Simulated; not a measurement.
# Au6Ge2Sr2, r2SCAN with spin-orbit coupling: a self-consistent calculation at fixed positions

Program: an electronic-structure code (development build), plane waves with its own PAW datasets. The cell is strained, with displaced atoms. It was generated, and needn't be a real material.

## Input

Lengths are in Å, energies in eV and positions fractional. Keys for the starting density, mixing and convergence are left out.

```yaml
crystal:
  lattice:
    - [6.308273, 0.033594, -0.051807]
    - [0.033594, 6.285207, 0.109214]
    - [-0.045369, 0.095642, 5.533491]
  atoms:
    - { symbol: Au, position: [0.992922, 0.472708, 0.49891] }
    - { symbol: Au, position: [0.996657, 0.985776, 0.507807] }
    - { symbol: Au, position: [0.503177, 0.006146, 0.50579] }
    - { symbol: Au, position: [0.488543, 0.504777, 0.499391] }
    - { symbol: Au, position: [0.239001, 0.235294, 0.819189] }
    - { symbol: Au, position: [0.757146, 0.742676, 0.192048] }
    - { symbol: Ge, position: [0.268014, 0.252088, 0.265528] }
    - { symbol: Ge, position: [0.751739, 0.737606, 0.749152] }
    - { symbol: Sr, position: [0.242255, 0.757574, 0.98501] }
    - { symbol: Sr, position: [0.713048, 0.230986, 0.990791] }
kpoints:
  mp_grid: { grid: [3, 3, 3], shift: [0.0, 0.0, 0.0] }
magnetization:
  noncollinear: true
  spin_orbit: true
scf:
  occupations: { method: fermi_dirac }
hamiltonian:
  pseudopotentials: { kind: paw_fr }
  xc: r2scan
basis:
  ecutwfc: 500
```

## Result

- Free energy: -94538.5786 eV per cell, -9453.8579 eV per atom (its zero depends on the PAW datasets)
- Energy extrapolated to zero smearing: -94538.5060 eV per cell
- Valence electrons: 162
- k-points at the start of the run: 14
- Spin: spinor wavefunctions, with every site's spin moment under 0.01 μB

Electrons near each atom are the smooth valence density's integral over a sphere (radii in Å: Au 1.40, Ge 1.40, Sr 1.40). The spheres may overlap, only waves up to 11 Å⁻¹ are summed, and the values aren't ionic charges.

| Atom | Electrons |
|---|---|
| Au 1 | 17.91 |
| Au 2 | 17.89 |
| Au 3 | 17.94 |
| Au 4 | 17.92 |
| Au 5 | 18.00 |
| Au 6 | 17.98 |
| Ge 7 | 13.22 |
| Ge 8 | 13.15 |
| Sr 9 | 7.99 |
| Sr 10 | 8.01 |

Long-wave Fourier components of the smooth valence density, as the integral over the cell of the density times exp(-iG·r), in electrons:

| h k l | d, Å | Re | Im |
|---|---|---|---|
| 1 0 0 | 6.307 | -0.79 | 0.13 |
| 0 1 0 | 6.282 | 1.15 | -1.45 |
| 0 0 1 | 5.530 | -38.9 | 1.99 |
| 1 1 0 | 4.476 | -40.0 | 0.50 |
| 1 -1 0 | 4.426 | 39.9 | -3.17 |
| 0 1 1 | 4.225 | 5.45 | 4.08 |
| 1 0 -1 | 4.193 | -5.05 | -2.04 |
| 1 0 1 | 4.124 | 4.22 | 1.54 |
| 0 1 -1 | 4.081 | -2.71 | -1.15 |
| 1 -1 -1 | 3.519 | -0.60 | -2.61 |
| 1 1 1 | 3.501 | 4.60 | 2.32 |
| 1 1 -1 | 3.457 | -2.84 | -0.55 |
| 1 -1 1 | 3.396 | -1.98 | -4.23 |
| 2 0 0 | 3.154 | -4.26 | 2.11 |

This state isn't known to be the ground state.
